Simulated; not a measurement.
# Sm2Pt4, a composed functional: a self-consistent calculation at fixed positions

Program: an electronic-structure code (development build), plane waves with its own PAW datasets. The cell is strained, with displaced atoms. It was generated, and needn't be a real material.

## Input

Lengths are in Å, energies in eV and positions fractional. Keys for the starting density, mixing and convergence are left out.

```yaml
crystal:
  lattice:
    - [0.031397, 3.917266, 3.765]
    - [3.989084, -0.052447, 3.848844]
    - [3.959589, 3.971615, -0.022951]
  atoms:
    - { symbol: Sm, position: [0.981708, 0.963706, 0.015975] }
    - { symbol: Sm, position: [0.281555, 0.237022, 0.284413] }
    - { symbol: Pt, position: [0.618234, 0.644435, 0.588025] }
    - { symbol: Pt, position: [0.105247, 0.599097, 0.653147] }
    - { symbol: Pt, position: [0.612966, 0.635198, 0.122752] }
    - { symbol: Pt, position: [0.642498, 0.130513, 0.569935] }
kpoints:
  mp_grid: { grid: [4, 4, 4], shift: [0.0, 0.0, 0.0] }
magnetization:
  spin_polarized: false
scf:
  occupations: { method: tetrahedron }
  lower_state_search: "off"
hamiltonian:
  pseudopotentials: { kind: paw }
  xc: { exchange: { rpbe: 0.39, slater: 0.61 }, correlation: pbe }
basis:
  ecutwfc: 420
```

## Result

- Free energy: -65379.6403 eV per cell, -10896.6067 eV per atom (its zero depends on the PAW datasets)
- Valence electrons: 104
- k-points at the start of the run: 36
- Spin: not polarised

Electrons near each atom are the smooth valence density's integral over a sphere (radii in Å: Sm 1.40, Pt 1.40). The spheres may overlap, only waves up to 11 Å⁻¹ are summed, and the values aren't ionic charges.

| Atom | Electrons |
|---|---|
| Sm 1 | 13.74 |
| Sm 2 | 13.76 |
| Pt 3 | 17.02 |
| Pt 4 | 16.97 |
| Pt 5 | 17.01 |
| Pt 6 | 16.98 |

Long-wave Fourier components of the smooth valence density, as its integral over the cell times exp(-iG·r), in electrons:

| h k l | d, Å | Re | Im |
|---|---|---|---|
| 0 1 0 | 4.584 | -7.65 | 10.8 |
| 0 0 1 | 4.537 | -13.8 | 2.62 |
| 1 1 1 | 4.502 | -2.88 | -7.93 |
| 1 0 0 | 4.453 | -9.57 | 11.1 |
| 1 0 1 | 3.970 | 7.21 | 5.37 |
| 0 1 1 | 3.958 | -2.14 | 2.25 |
| 1 1 0 | 3.817 | -3.28 | 4.20 |
| 1 1 2 | 2.804 | 14.0 | -2.71 |
| 1 -1 0 | 2.802 | 15.4 | 1.09 |
| 0 1 -1 | 2.790 | 14.7 | 9.37 |
| 1 2 1 | 2.769 | 14.4 | 1.96 |
| 1 0 -1 | 2.726 | 14.6 | -7.88 |
| 2 1 1 | 2.714 | 14.2 | -3.49 |
| 1 -1 1 | 2.406 | 14.3 | -20.3 |

This state isn't known to be the ground state.
